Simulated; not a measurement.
# Si6Ag4Li6, PBEsol: a self-consistent calculation at fixed positions

Program: an electronic-structure code (development build), plane waves with its own PAW datasets. The cell is strained, with displaced atoms. It was generated, and needn't be a real material.

## Input

Lengths are in Å, energies in eV and positions fractional. Keys for the starting density, mixing and convergence are left out.

```yaml
crystal:
  lattice:
    - [5.824053, 0.001041, -0.012557]
    - [0.001041, 6.021956, 0.022593]
    - [-0.012783, 0.023, 5.987918]
  atoms:
    - { symbol: Si, position: [0.229304, 0.230797, 0.243843] }
    - { symbol: Si, position: [0.277605, 0.248059, 0.750141] }
    - { symbol: Si, position: [0.759021, 0.754136, 0.733927] }
    - { symbol: Si, position: [0.756693, 0.753405, 0.240033] }
    - { symbol: Ag, position: [0.983144, 0.017249, 0.984676] }
    - { symbol: Ag, position: [0.512789, 0.944832, 0.52959] }
    - { symbol: Ag, position: [0.482577, 0.520824, 0.015573] }
    - { symbol: Ag, position: [0.011181, 0.499984, 0.564813] }
    - { symbol: Li, position: [0.957225, 0.99305, 0.495905] }
    - { symbol: Li, position: [0.520763, 0.003329, 0.99707] }
    - { symbol: Li, position: [0.484712, 0.47943, 0.476512] }
    - { symbol: Li, position: [0.981347, 0.480908, 0.022063] }
    - { symbol: Si, position: [0.231758, 0.731642, 0.262039] }
    - { symbol: Si, position: [0.727941, 0.231818, 0.7703] }
    - { symbol: Li, position: [0.764314, 0.247924, 0.243296] }
    - { symbol: Li, position: [0.212213, 0.730608, 0.74456] }
kpoints:
  mp_grid: { grid: [3, 3, 3], shift: [0.5, 0.5, 0.0] }
magnetization:
  spin_polarized: false
scf:
  occupations: { method: fermi_dirac, width: 0.017 }
  lower_state_search: "off"
hamiltonian:
  pseudopotentials: { kind: paw }
  xc: pbesol
basis:
  ecutwfc: 420
```

## Result

- Free energy: -35034.4161 eV per cell, -2189.6510 eV per atom (its zero depends on the PAW datasets)
- Energy extrapolated to zero smearing: -35034.4139 eV per cell
- Valence electrons: 118
- k-points at the start of the run: 14
- Spin: not polarised

Electrons near each atom are the smooth valence density's integral over a sphere (radii in Å: Si 1.40, Ag 1.40, Li 1.40). The spheres may overlap, only waves up to 11 Å⁻¹ are summed, and the values aren't ionic charges.

| Atom | Electrons |
|---|---|
| Si 1 | 3.31 |
| Si 2 | 3.45 |
| Si 3 | 3.79 |
| Si 4 | 3.43 |
| Ag 5 | 18.54 |
| Ag 6 | 18.53 |
| Ag 7 | 18.42 |
| Ag 8 | 18.50 |
| Li 9 | 3.30 |
| Li 10 | 3.30 |
| Li 11 | 3.18 |
| Li 12 | 3.23 |
| Si 13 | 3.38 |
| Si 14 | 3.56 |
| Li 15 | 3.03 |
| Li 16 | 3.50 |

Long-wave Fourier components of the smooth valence density, as its integral over the cell times exp(-iG·r), in electrons:

| h k l | d, Å | Re | Im |
|---|---|---|---|
| 0 1 0 | 6.022 | -0.70 | 5.57 |
| 0 0 1 | 5.988 | 1.70 | 9.06 |
| 1 0 0 | 5.824 | 0.86 | 1.27 |
| 0 1 1 | 4.262 | -0.97 | -5.55 |
| 0 1 -1 | 4.230 | 1.02 | -5.81 |
| 1 1 0 | 4.187 | 0.63 | -0.48 |
| 1 -1 0 | 4.186 | 0.24 | 14.4 |
| 1 0 -1 | 4.184 | 0.73 | -4.90 |
| 1 0 1 | 4.166 | 1.13 | 5.60 |
| 1 -1 -1 | 3.444 | 44.1 | 7.50 |
| 1 1 1 | 3.435 | 44.0 | -7.13 |
| 1 1 -1 | 3.428 | 46.5 | 9.20 |
| 1 -1 1 | 3.417 | 42.7 | -8.39 |
| 0 2 0 | 3.011 | 44.1 | 1.88 |

This state isn't known to be the ground state.
